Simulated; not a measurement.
# Si2Ru3La, r2SCAN: a self-consistent calculation at fixed positions

Program: an electronic-structure code (development build), plane waves with its own PAW datasets. The cell is a known structure type with other elements put in, then strained and with its atoms displaced. It was generated, and needn't be a real material.

## Input

Lengths are in Å, energies in eV and positions fractional. Keys for the starting density, mixing and convergence are left out.

```yaml
crystal:
  lattice:
    - [2.949743, 5.201763, -0.010471]
    - [-3.164367, 5.325675, 0.019245]
    - [-0.015937, 0.002717, 3.258708]
  atoms:
    - { symbol: Si, position: [0.349598, 0.316954, 0.017474] }
    - { symbol: Si, position: [0.632417, 0.678515, 0.040505] }
    - { symbol: Ru, position: [0.480758, 0.515374, 0.51757] }
    - { symbol: Ru, position: [0.497043, 0.997843, 0.487427] }
    - { symbol: Ru, position: [0.020742, 0.49227, 0.522832] }
    - { symbol: La, position: [0.979701, 0.003674, 0.011776] }
kpoints:
  mp_grid: { grid: [4, 4, 6], shift: [0.5, 0.0, 0.0] }
magnetization:
  spin_polarized: false
scf:
  occupations: { method: methfessel_paxton, width: 0.2652 }
  lower_state_search: "off"
hamiltonian:
  pseudopotentials: { kind: paw }
  xc: r2scan
basis:
  ecutwfc: 500
```

## Result

- Free energy: -25218.2867 eV per cell, -4203.0478 eV per atom (its zero depends on the PAW datasets)
- Energy extrapolated to zero smearing: -25218.2903 eV per cell
- Valence electrons: 67
- k-points at the start of the run: 48
- Spin: not polarised

Electrons near each atom are the smooth valence density's integral over a sphere (radii in Å: Si 1.40, Ru 1.40, La 1.40). The spheres may overlap, only waves up to 11 Å⁻¹ are summed, and the values aren't ionic charges.

| Atom | Electrons |
|---|---|
| Si 1 | 4.21 |
| Si 2 | 4.06 |
| Ru 3 | 15.45 |
| Ru 4 | 15.43 |
| Ru 5 | 15.24 |
| La 6 | 8.17 |

Long-wave Fourier components of the smooth valence density, as its integral over the cell times exp(-iG·r), in electrons:

| h k l | d, Å | Re | Im |
|---|---|---|---|
| 0 1 0 | 5.379 | -8.12 | 0.62 |
| 1 1 0 | 5.261 | -8.23 | 1.63 |
| 1 0 0 | 5.193 | -9.25 | -2.86 |
| 0 0 1 | 3.259 | -23.9 | 0.93 |
| 1 2 0 | 3.096 | -3.68 | 0.51 |
| 1 -1 0 | 3.055 | -3.90 | 4.56 |
| 2 1 0 | 2.990 | -3.68 | 2.35 |
| 0 1 1 | 2.799 | 11.7 | -3.83 |
| 0 1 -1 | 2.776 | 11.4 | 2.46 |
| 1 1 1 | 2.772 | 11.3 | 0.01 |
| 1 0 -1 | 2.770 | 11.0 | 1.75 |
| 1 1 -1 | 2.768 | 11.8 | -0.66 |
| 1 0 1 | 2.751 | 11.7 | 3.72 |
| 0 2 0 | 2.690 | 27.9 | -0.71 |

This state isn't known to be the ground state.
